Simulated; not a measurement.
# Mo4B4, PBEsol with spin-orbit coupling: a self-consistent calculation at fixed positions

Program: an electronic-structure code (development build), plane waves with its own PAW datasets. The cell is strained, with displaced atoms. It was generated, and needn't be a real material.

## Input

Lengths are in Å, energies in eV and positions fractional. Keys for the starting density, mixing and convergence are left out.

```yaml
crystal:
  lattice:
    - [0.038702, 3.2179, -0.065742]
    - [2.956347, 0.038702, 0.037512]
    - [1.395015, 1.807953, -8.321159]
  atoms:
    - { symbol: Mo, position: [0.193434, 0.175791, 0.609254] }
    - { symbol: Mo, position: [0.923832, 0.428132, 0.100406] }
    - { symbol: Mo, position: [0.568587, 0.05087, 0.898416] }
    - { symbol: Mo, position: [0.82262, 0.796019, 0.389894] }
    - { symbol: B, position: [0.342283, 0.368791, 0.298599] }
    - { symbol: B, position: [0.116114, 0.607173, 0.798001] }
    - { symbol: B, position: [0.395881, 0.946508, 0.197102] }
    - { symbol: B, position: [0.654617, 0.670499, 0.706006] }
kpoints:
  mp_grid: { grid: [6, 6, 2], shift: [0.5, 0.0, 0.5] }
magnetization:
  noncollinear: true
  spin_orbit: true
scf:
  occupations: { method: fermi_dirac }
hamiltonian:
  pseudopotentials: { kind: paw_fr }
  xc: pbesol
basis:
  ecutwfc: 420
```

## Result

- Free energy: -20208.1550 eV per cell, -2526.0194 eV per atom (its zero depends on the PAW datasets)
- Energy extrapolated to zero smearing: -20208.1062 eV per cell
- Valence electrons: 68
- k-points at the start of the run: 36
- Spin: spinor wavefunctions, with every site's spin moment under 0.01 μB

Electrons near each atom are the smooth valence density's integral over a sphere (radii in Å: Mo 1.40, B 1.15). The spheres may overlap, only waves up to 11 Å⁻¹ are summed, and the values aren't ionic charges.

| Atom | Electrons |
|---|---|
| Mo 1 | 13.24 |
| Mo 2 | 13.24 |
| Mo 3 | 13.30 |
| Mo 4 | 13.17 |
| B 5 | 3.62 |
| B 6 | 3.56 |
| B 7 | 3.65 |
| B 8 | 3.55 |

Long-wave Fourier components of the smooth valence density, as the integral over the cell of the density times exp(-iG·r), in electrons:

| h k l | d, Å | Re | Im |
|---|---|---|---|
| 0 0 1 | 8.300 | 0.99 | 0.07 |
| 0 0 2 | 4.150 | 3.21 | 0.06 |
| 1 0 1 | 3.182 | 2.72 | -1.48 |
| 1 0 0 | 3.131 | 4.51 | 4.87 |
| 0 1 0 | 2.922 | 4.62 | -3.71 |
| 0 1 1 | 2.896 | 2.39 | 2.52 |
| 1 0 2 | 2.833 | -9.25 | -7.52 |
| 0 0 3 | 2.767 | 2.02 | -0.16 |
| 1 0 -1 | 2.730 | -10.4 | 10.8 |
| 0 1 -1 | 2.635 | -8.30 | -10.4 |
| 0 1 2 | 2.579 | -9.87 | 6.64 |
| 1 0 3 | 2.360 | 12.0 | -11.8 |
| 1 0 -2 | 2.262 | 10.3 | 10.1 |
| 0 1 -2 | 2.236 | 11.0 | -9.35 |

This state isn't known to be the ground state.
